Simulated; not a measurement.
# FeCo, PBE: a self-consistent calculation at fixed positions

Program: an electronic-structure code (development build), plane waves with its own PAW datasets. The cell is a known structure type with other elements put in, at an estimated volume, with no exact symmetry. It was generated, and needn't be a real material.

## Input

Lengths are in Å, energies in eV and positions fractional. Keys for the starting density, mixing and convergence are left out.

```yaml
crystal:
  lattice:
    - [2.54837595, -0.10708263, -0.02543627]
    - [0.00617425, 2.62869112, 0.06119637]
    - [-0.22826013, 0.14828345, 3.74540561]
  atoms:
    - { symbol: Fe, position: [0.995386208, 0.984774272, 0.984713231], spin: 2.78, spin_axis: [0.0, 0.0, 1.0] }
    - { symbol: Co, position: [0.497243871, 0.493599664, 0.490142203], spin: 2.08, spin_axis: [0.25945, 0.0, -0.96576] }
kpoints:
  mp_grid: { grid: [7, 7, 5], shift: [0.0, 0.0, 0.5] }
magnetization:
  noncollinear: true
  spin_orbit: false
scf:
  occupations: { method: gaussian, width: 0.0351 }
hamiltonian:
  pseudopotentials: { kind: paw }
  xc: pbe
basis:
  ecutwfc: 420
```

## Result

The moments were held by a constraint that the input above leaves out: spin_locking {"lock_directions": true}.

- Free energy: -9606.0603 eV per cell, -4803.0301 eV per atom (its zero depends on the PAW datasets)
- Energy extrapolated to zero smearing: -9606.0586 eV per cell
- Valence electrons: 33
- k-points at the start of the run: 123
- Spin: spinor wavefunctions
- Total spin moment of the cell: about (0.0, 0.0, 2.5) μB

Electrons near each atom are the smooth valence density's integral over a sphere (radii in Å: Fe 1.40, Co 1.39). The spheres may overlap, only waves up to 11 Å⁻¹ are summed, and the values aren't ionic charges. The spin moments are the program's own, under a smooth weight round each atom that overlaps its neighbours', so an atom can show some of a neighbour's spin and they needn't add up to the total.

| Atom | Electrons | Spin moment (x, y, z), μB |
|---|---|---|
| Fe 1 | 15.70 | 0.00, 0.00, 2.45 |
| Co 2 | 16.76 | 0.00, 0.00, 0.02 |

Long-wave Fourier components of the smooth valence density, as its integral over the cell times exp(-iG·r), in electrons:

| h k l | d, Å | Re | Im |
|---|---|---|---|
| 0 0 1 | 3.739 | -1.19 | 0.36 |
| 0 1 0 | 2.623 | -1.24 | 0.53 |
| 1 0 0 | 2.542 | -1.21 | 0.10 |
| 0 1 1 | 2.210 | 19.3 | 2.80 |
| 1 0 -1 | 2.174 | 19.2 | -1.06 |
| 0 1 -1 | 2.089 | 18.6 | -0.22 |
| 1 0 1 | 2.037 | 18.1 | 1.82 |
| 0 0 2 | 1.869 | 16.6 | 2.60 |
| 1 -1 0 | 1.859 | 16.6 | -0.72 |
| 1 1 0 | 1.794 | 16.0 | 1.42 |
| 1 -1 -1 | 1.730 | -1.23 | -0.46 |
| 1 1 -1 | 1.623 | -1.16 | 0.23 |
| 1 1 1 | 1.612 | -1.27 | 0.51 |
| 1 -1 1 | 1.605 | -1.16 | -0.11 |
